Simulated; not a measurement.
# Ga3SnSr, a composed functional: a self-consistent calculation at fixed positions

Program: an electronic-structure code (development build), plane waves with its own PAW datasets. The cell is a known structure type with other elements put in, at an estimated volume. It was generated, and needn't be a real material.

## Input

Lengths are in Å, energies in eV and positions fractional. Keys for the starting density, mixing and convergence are left out.

```yaml
crystal:
  lattice:
    - [4.488848, 0.0, 0.0]
    - [0.0, 4.488848, 0.0]
    - [0.0, 0.0, 4.488848]
  atoms:
    - { symbol: Ga, position: [0.5, 0.0, 0.0] }
    - { symbol: Ga, position: [0.0, 0.5, 0.0] }
    - { symbol: Ga, position: [0.0, 0.0, 0.5] }
    - { symbol: Sn, position: [0.0, 0.0, 0.0] }
    - { symbol: Sr, position: [0.5, 0.5, 0.5] }
kpoints:
  mp_grid: { grid: [4, 4, 4], shift: [0.0, 0.0, 0.0] }
magnetization:
  spin_polarized: false
scf:
  occupations: { method: cold, width: 0.0408 }
  lower_state_search: "off"
hamiltonian:
  pseudopotentials: { kind: paw }
  xc: { exchange: { pbe: 0.49, rpbe: 0.51 }, correlation: lyp }
basis:
  ecutwfc: 420
```

## Result

- Free energy: -20920.3034 eV per cell, -4184.0607 eV per atom (its zero depends on the PAW datasets)
- Energy extrapolated to zero smearing: -20920.3037 eV per cell
- Valence electrons: 63
- k-points at the start of the run: 10
- Spin: not polarised

Electrons near each atom are the smooth valence density's integral over a sphere (radii in Å: Ga 1.40, Sn 1.40, Sr 1.40). The spheres may overlap, only waves up to 11 Å⁻¹ are summed, and the values aren't ionic charges.

| Atom | Electrons |
|---|---|
| Ga 1 | 12.70 |
| Ga 2 | 12.70 |
| Ga 3 | 12.70 |
| Sn 4 | 13.44 |
| Sr 5 | 8.33 |

Long-wave Fourier components of the smooth valence density, as its integral over the cell times exp(-iG·r), in electrons:

| h k l | d, Å | Re | Im |
|---|---|---|---|
| 0 0 1 | 4.489 | 14.7 | 0.00 |
| 0 1 0 | 4.489 | 14.7 | 0.00 |
| 1 0 0 | 4.489 | 14.7 | 0.00 |
| 0 1 1 | 3.174 | 4.07 | 0.00 |
| 0 1 -1 | 3.174 | 4.07 | 0.00 |
| 1 0 1 | 3.174 | 4.07 | 0.00 |
| 1 0 -1 | 3.174 | 4.07 | 0.00 |
| 1 1 0 | 3.174 | 4.07 | 0.00 |
| 1 -1 0 | 3.174 | 4.07 | 0.00 |
| 1 1 1 | 2.592 | -21.7 | 0.00 |
| 1 1 -1 | 2.592 | -21.7 | 0.00 |
| 1 -1 1 | 2.592 | -21.7 | 0.00 |
| 1 -1 -1 | 2.592 | -21.7 | 0.00 |
| 0 0 2 | 2.244 | 31.7 | 0.00 |

This state isn't known to be the ground state.
